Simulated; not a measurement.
# MgAlF5, a composed functional: a self-consistent calculation at fixed positions

Program: an electronic-structure code (development build), plane waves with its own PAW datasets. The cell is strained, with displaced atoms. It was generated, and needn't be a real material.

## Input

Lengths are in Å, energies in eV and positions fractional. Keys for the starting density, mixing and convergence are left out.

```yaml
crystal:
  lattice:
    - [0.002868, -0.000524, 3.525849]
    - [3.622255, -3.05685, 1.766319]
    - [3.614492, 3.051038, -1.760436]
  atoms:
    - { symbol: Mg, position: [0.971199, 0.02039, 0.990439] }
    - { symbol: Al, position: [0.998385, 0.501673, 0.494184] }
    - { symbol: F, position: [0.011528, 0.730292, 0.750765] }
    - { symbol: F, position: [0.006405, 0.248342, 0.253203] }
    - { symbol: F, position: [0.513816, 0.496811, 0.494615] }
    - { symbol: F, position: [0.715195, 0.774593, 0.198833] }
    - { symbol: F, position: [0.315415, 0.209577, 0.797599] }
kpoints:
  mp_grid: { grid: [6, 4, 4], shift: [0.5, 0.0, 0.5] }
magnetization:
  spin_polarized: false
scf:
  occupations: { method: fermi_dirac }
  lower_state_search: "off"
hamiltonian:
  pseudopotentials: { kind: paw }
  xc: { exchange: { rpw86: 0.87, slater: 0.13 }, correlation: lyp }
basis:
  ecutwfc: 420
```

## Result

- Free energy: -6544.2047 eV per cell, -934.8864 eV per atom (its zero depends on the PAW datasets)
- Energy extrapolated to zero smearing: -6544.2047 eV per cell
- Valence electrons: 48
- k-points at the start of the run: 48
- Spin: not polarised

Electrons near each atom are the smooth valence density's integral over a sphere (radii in Å: Mg 1.40, Al 1.40, F 0.96). The spheres may overlap, only waves up to 11 Å⁻¹ are summed, and the values aren't ionic charges.

| Atom | Electrons |
|---|---|
| Mg 1 | 9.81 |
| Al 2 | 5.33 |
| F 3 | 6.80 |
| F 4 | 6.82 |
| F 5 | 6.86 |
| F 6 | 6.79 |
| F 7 | 6.79 |

Long-wave Fourier components of the smooth valence density, as its integral over the cell times exp(-iG·r), in electrons:

| h k l | d, Å | Re | Im |
|---|---|---|---|
| 0 1 0 | 4.671 | 2.35 | -1.05 |
| 0 0 1 | 4.664 | 4.36 | 0.26 |
| 0 1 1 | 3.618 | 14.0 | -0.12 |
| 1 1 0 | 3.172 | 0.60 | 0.53 |
| 1 0 -1 | 3.168 | 0.71 | 1.44 |
| 1 1 -1 | 3.054 | 10.9 | 0.89 |
| 0 1 -1 | 3.054 | 14.4 | -0.93 |
| 1 0 0 | 3.053 | 9.56 | 1.50 |
| 1 2 0 | 2.336 | -8.44 | -0.99 |
| 0 2 0 | 2.336 | -6.87 | -3.54 |
| 1 1 1 | 2.334 | -11.5 | 1.03 |
| 1 -1 -1 | 2.333 | -9.59 | 3.59 |
| 0 0 2 | 2.332 | -5.92 | 1.14 |
| 1 0 -2 | 2.331 | -10.3 | 1.75 |

This state isn't known to be the ground state.
